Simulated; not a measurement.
# Bi4Cu4, HSE06: a self-consistent calculation at fixed positions

Program: an electronic-structure code (development build), plane waves with its own PAW datasets. The cell is strained, with displaced atoms. It was generated, and needn't be a real material.

## Input

Lengths are in Å, energies in eV and positions fractional. Keys for the starting density, mixing and convergence are left out.

```yaml
crystal:
  lattice:
    - [5.24787, 0.000541, -0.011843]
    - [0.000441, 4.256309, 0.001865]
    - [-0.017954, 0.003468, 7.937102]
  atoms:
    - { symbol: Bi, position: [0.258012, 0.468352, 0.193679] }
    - { symbol: Bi, position: [0.778794, 0.514313, 0.823828] }
    - { symbol: Cu, position: [0.266851, 0.020614, 0.396415] }
    - { symbol: Cu, position: [0.796296, 0.94903, 0.584035] }
    - { symbol: Bi, position: [0.2388, 0.003679, 0.735711] }
    - { symbol: Bi, position: [0.707249, 0.039266, 0.232338] }
    - { symbol: Cu, position: [0.001507, 0.514896, 0.541301] }
    - { symbol: Cu, position: [0.460287, 0.4998, 0.492131] }
kpoints:
  mp_grid: { grid: [2, 3, 2], shift: [0, 0, 0] }
magnetization:
  spin_polarized: false
scf:
  occupations: { method: fermi_dirac, width: 0.0319 }
hamiltonian:
  pseudopotentials: { kind: paw }
  xc: hse06
basis:
  ecutwfc: 420
```

## Result

The hybrid ran on the mesh above. Its free energy and density were then corrected to a 4×4×3 mesh, by adding the change that a PBE run showed between the two meshes.

- Free energy: -76096.4285 eV per cell, -9512.0536 eV per atom (its zero depends on the PAW datasets)
- Valence electrons: 136
- k-points at the start of the run: 8
- Spin: not polarised

Electrons near each atom are the smooth valence density's integral over a sphere (radii in Å: Bi 1.40, Cu 1.40). The spheres may overlap, only waves up to 11 Å⁻¹ are summed, and the values aren't ionic charges.

| Atom | Electrons |
|---|---|
| Bi 1 | 12.94 |
| Bi 2 | 12.87 |
| Cu 3 | 18.81 |
| Cu 4 | 18.79 |
| Bi 5 | 12.85 |
| Bi 6 | 12.81 |
| Cu 7 | 18.80 |
| Cu 8 | 18.62 |

Long-wave Fourier components of the smooth valence density, as the integral over the cell of the density times exp(-iG·r), in electrons:

| h k l | d, Å | Re | Im |
|---|---|---|---|
| 0 0 1 | 7.937 | -55.0 | 1.35 |
| 1 0 0 | 5.248 | 2.89 | -5.64 |
| 1 0 -1 | 4.387 | 14.3 | -7.66 |
| 1 0 1 | 4.368 | -19.2 | 21.1 |
| 0 1 0 | 4.256 | -0.99 | 0.65 |
| 0 0 2 | 3.969 | 9.04 | -7.41 |
| 0 1 1 | 3.752 | -10.7 | -9.27 |
| 0 1 -1 | 3.750 | 7.06 | -0.01 |
| 1 1 0 | 3.306 | -7.81 | 5.99 |
| 1 -1 0 | 3.305 | 6.59 | -1.60 |
| 1 0 -2 | 3.172 | -14.2 | 13.4 |
| 1 0 2 | 3.159 | 16.7 | -11.3 |
| 1 -1 -1 | 3.055 | -22.7 | -2.24 |
| 1 1 -1 | 3.054 | -12.4 | -2.71 |

This state isn't known to be the ground state.
